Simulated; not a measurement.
# CSnOSiH4, PBE: a self-consistent calculation at fixed positions

Program: an electronic-structure code (development build), plane waves with its own PAW datasets. The system is an isolated atom, molecule or cluster in a periodic box.

## Input

Lengths are in Å, energies in eV and positions fractional. Keys for the starting density, mixing and convergence are left out.

```yaml
crystal:
  lattice:
    - [15.28996, 0.0, 0.0]
    - [0.0, 10.748205, 0.0]
    - [0.0, 0.0, 10.829472]
  atoms:
    - { symbol: C, position: [0.338293129, 0.484319534, 0.466339025] }
    - { symbol: Sn, position: [0.444519168, 0.48429545, 0.432838628] }
    - { symbol: O, position: [0.579270555, 0.487511961, 0.387947501] }
    - { symbol: Si, position: [0.631552822, 0.493206089, 0.53763761] }
    - { symbol: H, position: [0.274772906, 0.488142047, 0.48661642] }
    - { symbol: H, position: [0.609026091, 0.609119231, 0.580523761] }
    - { symbol: H, position: [0.611334775, 0.390880769, 0.612052499] }
    - { symbol: H, position: [0.725227094, 0.506142898, 0.515648137] }
kpoints:
  mp_grid: { grid: [1, 1, 1], shift: [0.0, 0.0, 0.0] }
magnetization:
  spin_polarized: false
scf:
  occupations: { method: fermi_dirac }
  lower_state_search: "off"
hamiltonian:
  pseudopotentials: { kind: paw }
  xc: pbe
basis:
  ecutwfc: 420
```

## Result

- Free energy: -7534.0959 eV per cell, -941.7620 eV per atom (its zero depends on the PAW datasets)
- Energy extrapolated to zero smearing: -7534.0944 eV per cell
- Valence electrons: 32
- k-points at the start of the run: 1
- Spin: not polarised

Electrons near each atom are the smooth valence density's integral over a sphere (radii in Å: C 1.06, Sn 1.40, O 0.95, Si 1.40, H 0.66). The spheres may overlap, only waves up to 11 Å⁻¹ are summed, and the values aren't ionic charges.

| Atom | Electrons |
|---|---|
| C 1 | 4.26 |
| Sn 2 | 12.84 |
| O 3 | 5.58 |
| Si 4 | 4.45 |
| H 5 | 0.95 |
| H 6 | 0.80 |
| H 7 | 0.78 |
| H 8 | 0.74 |

Long-wave Fourier components of the smooth valence density, as its integral over the cell times exp(-iG·r), in electrons:

| h k l | d, Å | Re | Im |
|---|---|---|---|
| 1 0 0 | 15.290 | -24.4 | -1.24 |
| 0 0 1 | 10.829 | -27.3 | -8.16 |
| 0 1 0 | 10.748 | -29.9 | -2.31 |
| 1 0 1 | 8.837 | 18.5 | 9.03 |
| 1 0 -1 | 8.837 | 22.7 | -5.61 |
| 1 1 0 | 8.793 | 22.3 | 3.30 |
| 1 -1 0 | 8.793 | 23.4 | -0.43 |
| 2 0 0 | 7.645 | 9.21 | 1.65 |
| 0 1 1 | 7.629 | 24.8 | 9.98 |
| 0 1 -1 | 7.629 | 26.3 | -6.17 |
| 1 1 1 | 6.826 | -16.3 | -10.4 |
| 1 1 -1 | 6.826 | -21.2 | 3.66 |
| 1 -1 1 | 6.826 | -18.8 | -7.70 |
| 1 -1 -1 | 6.826 | -21.0 | 7.07 |

This state isn't known to be the ground state.
